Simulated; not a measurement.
# F2RbCr, a composed functional: a self-consistent calculation at fixed positions

Program: an electronic-structure code (development build), plane waves with its own PAW datasets. The cell is a known structure type with other elements put in, then strained and with its atoms displaced. It was generated, and needn't be a real material.

## Input

Lengths are in Å, energies in eV and positions fractional. Keys for the starting density, mixing and convergence are left out.

```yaml
crystal:
  lattice:
    - [3.694808, 0.018361, 0.059504]
    - [-1.831503, 3.218408, -0.02086]
    - [0.088067, -2.134696, 6.064457]
  atoms:
    - { symbol: F, position: [0.22455, 0.493294, 0.732341], spin: 0.0 }
    - { symbol: F, position: [0.755452, 0.534319, 0.268025], spin: 0.0 }
    - { symbol: Rb, position: [0.015728, 0.958934, 0.996163], spin: 0.0 }
    - { symbol: Cr, position: [0.512277, 0.045487, 0.503226], spin: 3.0 }
kpoints:
  mp_grid: { grid: [6, 6, 3], shift: [0, 0, 0] }
magnetization:
  spin_polarized: true
scf:
  occupations: { method: fermi_dirac }
hamiltonian:
  pseudopotentials: { kind: paw }
  xc: { preset: r2scan0, exx: 0.248 }
basis:
  ecutwfc: 500
```

## Result

- Free energy: -8279.8314 eV per cell, -2069.9578 eV per atom (its zero depends on the PAW datasets)
- Energy extrapolated to zero smearing: -8279.8313 eV per cell
- Valence electrons: 37
- k-points at the start of the run: 56
- Spin: collinear
- Total spin moment of the cell: about 5.0 μB

Electrons near each atom are the smooth valence density's integral over a sphere (radii in Å: F 0.96, Rb 1.40, Cr 1.40). The spheres may overlap, only waves up to 11 Å⁻¹ are summed, and the values aren't ionic charges. The spin moments are the program's own, from other spheres that don't overlap.

| Atom | Electrons | Spin moment, μB |
|---|---|---|
| F 1 | 6.74 | 0.03 |
| F 2 | 6.73 | 0.04 |
| Rb 3 | 7.54 | 0.01 |
| Cr 4 | 12.80 | 4.22 |

Long-wave Fourier components of the smooth valence density, as its integral over the cell times exp(-iG·r), in electrons:

| h k l | d, Å | Re | Im |
|---|---|---|---|
| 0 0 1 | 6.068 | -6.81 | 0.42 |
| 1 0 0 | 3.187 | -4.28 | 0.39 |
| 0 1 -1 | 3.175 | -5.37 | 3.64 |
| 1 -1 0 | 3.131 | -5.13 | -3.53 |
| 0 1 0 | 3.047 | 2.31 | -0.68 |
| 1 -1 1 | 3.036 | 2.46 | -1.22 |
| 0 0 2 | 3.034 | 2.90 | -0.17 |
| 1 0 -1 | 3.006 | 2.62 | -1.76 |
| 1 0 1 | 2.667 | 22.6 | -0.51 |
| 0 1 -2 | 2.626 | 22.1 | -2.29 |
| 1 -1 -1 | 2.583 | 21.6 | 2.26 |
| 1 -1 2 | 2.431 | -3.53 | -2.02 |
| 0 1 1 | 2.421 | -2.78 | 3.11 |
| 1 0 -2 | 2.376 | -4.15 | -0.04 |

This state isn't known to be the ground state. A hybrid can settle in a wrong state on a partly filled d or f shell, so these values are doubtful.
